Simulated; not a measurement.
# Cl6YbTe4, r2SCAN: a self-consistent calculation at fixed positions

Program: an electronic-structure code (development build), plane waves with its own PAW datasets. The cell is a known structure type with other elements put in, then strained and with its atoms displaced. It was generated, and needn't be a real material.

## Input

Lengths are in Å, energies in eV and positions fractional. Keys for the starting density, mixing and convergence are left out.

```yaml
crystal:
  lattice:
    - [6.753729, -0.061916, 0.005727]
    - [0.562188, 6.993985, 0.199859]
    - [1.926474, 2.267245, 7.130298]
  atoms:
    - { symbol: Cl, position: [0.132837, 0.638838, 0.105947] }
    - { symbol: Cl, position: [0.88216, 0.355662, 0.897442] }
    - { symbol: Yb, position: [0.985217, 0.011039, 0.998002] }
    - { symbol: Cl, position: [0.245163, 0.010313, 0.682589] }
    - { symbol: Cl, position: [0.771166, 0.996462, 0.304785] }
    - { symbol: Cl, position: [0.246568, 0.129624, 0.078047] }
    - { symbol: Cl, position: [0.732504, 0.849725, 0.920154] }
    - { symbol: Te, position: [0.497506, 0.419958, 0.269647] }
    - { symbol: Te, position: [0.495063, 0.592922, 0.708813] }
    - { symbol: Te, position: [0.282514, 0.681104, 0.435016] }
    - { symbol: Te, position: [0.730232, 0.315907, 0.529563] }
kpoints:
  mp_grid: { grid: [3, 3, 3], shift: [0.5, 0.0, 0.0] }
magnetization:
  spin_polarized: false
scf:
  occupations: { method: gaussian, width: 0.1761 }
  lower_state_search: standard
hamiltonian:
  pseudopotentials: { kind: paw }
  xc: r2scan
basis:
  ecutwfc: 500
```

## Result

- Free energy: -48295.4094 eV per cell, -4390.4918 eV per atom (its zero depends on the PAW datasets)
- Energy extrapolated to zero smearing: -48295.2912 eV per cell
- Valence electrons: 130
- k-points at the start of the run: 14
- Spin: not polarised

Electrons near each atom are the smooth valence density's integral over a sphere (radii in Å: Cl 1.28, Yb 1.40, Te 1.40). The spheres may overlap, only waves up to 11 Å⁻¹ are summed, and the values aren't ionic charges.

| Atom | Electrons |
|---|---|
| Cl 1 | 6.20 |
| Cl 2 | 6.27 |
| Yb 3 | 22.34 |
| Cl 4 | 6.19 |
| Cl 5 | 6.25 |
| Cl 6 | 6.29 |
| Cl 7 | 6.24 |
| Te 8 | 13.90 |
| Te 9 | 13.86 |
| Te 10 | 13.93 |
| Te 11 | 13.88 |

Long-wave Fourier components of the smooth valence density, as its integral over the cell times exp(-iG·r), in electrons:

| h k l | d, Å | Re | Im |
|---|---|---|---|
| 0 0 1 | 7.061 | 5.90 | -3.28 |
| 0 1 0 | 6.604 | -1.22 | -0.54 |
| 1 0 0 | 6.543 | -1.66 | 1.03 |
| 0 1 1 | 5.899 | 27.6 | 0.79 |
| 1 0 1 | 5.496 | 28.3 | 1.76 |
| 1 1 1 | 4.854 | 13.9 | -2.67 |
| 1 -1 0 | 4.681 | 18.7 | 6.19 |
| 1 1 0 | 4.616 | 57.4 | -1.81 |
| 1 0 -1 | 4.315 | 38.9 | 0.58 |
| 0 1 -1 | 4.180 | 33.0 | -3.04 |
| 1 -1 -1 | 4.024 | 33.7 | 1.49 |
| 1 -1 1 | 3.789 | 27.6 | 3.26 |
| 0 1 2 | 3.660 | 17.3 | -3.66 |
| 1 1 2 | 3.579 | 5.01 | -0.62 |

This state isn't known to be the ground state.
